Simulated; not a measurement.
# MoS2, a composed functional: a self-consistent calculation at fixed positions

Program: an electronic-structure code (development build), plane waves with its own PAW datasets. The cell matches entry 9009148 of the Crystallography Open Database, at 1.049 times its volume per atom.

## Input

Lengths are in Å, energies in eV and positions fractional. Keys for the starting density, mixing and convergence are left out.

```yaml
crystal:
  lattice:
    - [1.60554507, 0.92695839, 6.24943174]
    - [-1.60554507, 0.92695839, 6.24943174]
    - [0.0, -1.85392695, 6.24943174]
  atoms:
    - { symbol: Mo, position: [0.0, 0.0, 0.0] }
    - { symbol: S, position: [0.25, 0.25, 0.25] }
    - { symbol: S, position: [0.417, 0.417, 0.417] }
kpoints:
  mp_grid: { grid: [6, 6, 6], shift: [0.0, 0.0, 0.0] }
magnetization:
  spin_polarized: false
scf:
  occupations: { method: fermi_dirac }
  lower_state_search: "off"
hamiltonian:
  pseudopotentials: { kind: paw }
  xc: { exchange: { rpbe: 0.3, b88: 0.7 }, correlation: pbe }
basis:
  ecutwfc: 420
```

## Result

- Free energy: -6782.4691 eV per cell, -2260.8230 eV per atom (its zero depends on the PAW datasets)
- Energy extrapolated to zero smearing: -6782.4688 eV per cell
- Valence electrons: 26
- k-points at the start of the run: 32
- Spin: not polarised

Electrons near each atom are the smooth valence density's integral over a sphere (radii in Å: Mo 1.40, S 1.32). The spheres may overlap, only waves up to 11 Å⁻¹ are summed, and the values aren't ionic charges.

| Atom | Electrons |
|---|---|
| Mo 1 | 12.85 |
| S 2 | 5.45 |
| S 3 | 5.44 |

Long-wave Fourier components of the smooth valence density, as its integral over the cell times exp(-iG·r), in electrons:

| h k l | d, Å | Re | Im |
|---|---|---|---|
| 1 1 1 | 6.249 | 11.9 | 0.00 |
| 2 2 2 | 3.125 | 2.48 | 0.03 |
| 0 0 1 | 2.751 | 5.06 | -3.34 |
| 0 1 0 | 2.751 | 5.06 | -3.34 |
| 1 0 0 | 2.751 | 5.06 | -3.34 |
| 1 1 0 | 2.666 | 5.68 | 1.80 |
| 0 1 1 | 2.666 | 5.68 | 1.80 |
| 1 0 1 | 2.666 | 5.68 | 1.80 |
| 1 2 1 | 2.392 | 6.56 | 1.36 |
| 1 1 2 | 2.392 | 6.56 | 1.36 |
| 2 1 1 | 2.392 | 6.56 | 1.36 |
| 2 2 1 | 2.234 | 6.27 | -1.90 |
| 1 2 2 | 2.234 | 6.27 | -1.90 |
| 2 1 2 | 2.234 | 6.27 | -1.90 |

This state isn't known to be the ground state.
